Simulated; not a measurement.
# Pd4Ce2In2, r2SCAN +U: a self-consistent calculation at fixed positions

Program: an electronic-structure code (development build), plane waves with its own PAW datasets. The cell is strained, with displaced atoms. It was generated, and needn't be a real material.

## Input

Lengths are in Å, energies in eV and positions fractional. Keys for the starting density, mixing and convergence are left out.

```yaml
crystal:
  lattice:
    - [2.348113, 4.097168, 0.059314]
    - [-2.436582, 4.148246, 0.050926]
    - [0.016674, 0.126512, 9.183884]
  atoms:
    - { symbol: Pd, position: [0.340818, 0.329157, 0.567381] }
    - { symbol: Pd, position: [0.695745, 0.673542, 0.069075] }
    - { symbol: Pd, position: [0.362545, 0.28105, 0.925305] }
    - { symbol: Pd, position: [0.668857, 0.652422, 0.417758] }
    - { symbol: Ce, position: [0.271671, 0.388193, 0.239207] }
    - { symbol: Ce, position: [0.696908, 0.656687, 0.741609] }
    - { symbol: In, position: [0.013409, 0.971802, 0.01331] }
    - { symbol: In, position: [0.994612, 0.969969, 0.494] }
kpoints:
  mp_grid: { grid: [5, 4, 2], shift: [0.5, 0.0, 0.0] }
magnetization:
  spin_polarized: true
scf:
  occupations: { method: fermi_dirac }
hamiltonian:
  pseudopotentials: { kind: paw }
  xc: r2scan
  hubbard:
    projectors: all-electron-ortho-atomic
    sites:
      - { species: Ce, l: f, u_eff: 5.87 }
      - { species: Pd, l: d, u_eff: 2.58 }
basis:
  ecutwfc: 500
```

## Result

- Free energy: -52348.2633 eV per cell, -6543.5329 eV per atom (its zero depends on the PAW datasets)
- Energy extrapolated to zero smearing: -52348.1941 eV per cell
- Valence electrons: 122
- k-points at the start of the run: 22
- Spin: collinear
- Total spin moment of the cell: about 2.2 μB

Electrons near each atom are the smooth valence density's integral over a sphere (radii in Å: Pd 1.40, Ce 1.40, In 1.40). The spheres may overlap, only waves up to 11 Å⁻¹ are summed, and the values aren't ionic charges. The spin moments are the program's own, from other spheres that don't overlap.

| Atom | Electrons | Spin moment, μB |
|---|---|---|
| Pd 1 | 17.37 | 0.00 |
| Pd 2 | 17.45 | 0.00 |
| Pd 3 | 17.37 | -0.01 |
| Pd 4 | 17.38 | -0.01 |
| Ce 5 | 9.28 | 1.00 |
| Ce 6 | 9.20 | 1.01 |
| In 7 | 11.55 | 0.00 |
| In 8 | 11.51 | 0.00 |

Long-wave Fourier components of the smooth valence density, as its integral over the cell times exp(-iG·r), in electrons:

| h k l | d, Å | Re | Im |
|---|---|---|---|
| 0 0 1 | 9.181 | 0.43 | -2.35 |
| 0 0 2 | 4.591 | 40.8 | -0.47 |
| 0 1 0 | 4.176 | -14.9 | 2.53 |
| 1 1 0 | 4.121 | -20.8 | 3.74 |
| 1 0 0 | 4.099 | -12.9 | 2.22 |
| 0 1 1 | 3.817 | 17.2 | 2.51 |
| 1 1 1 | 3.798 | -14.5 | -1.44 |
| 0 1 -1 | 3.787 | -8.06 | -3.28 |
| 1 0 1 | 3.767 | 9.08 | -3.39 |
| 1 1 -1 | 3.722 | 5.03 | 0.95 |
| 1 0 -1 | 3.720 | -8.19 | 4.81 |
| 1 1 2 | 3.109 | 7.45 | 3.54 |
| 0 1 2 | 3.105 | 10.5 | 0.66 |
| 1 0 2 | 3.084 | 2.20 | -3.45 |

This state isn't known to be the ground state. An open f shell has many self-consistent states, and a run often ends in a higher one.
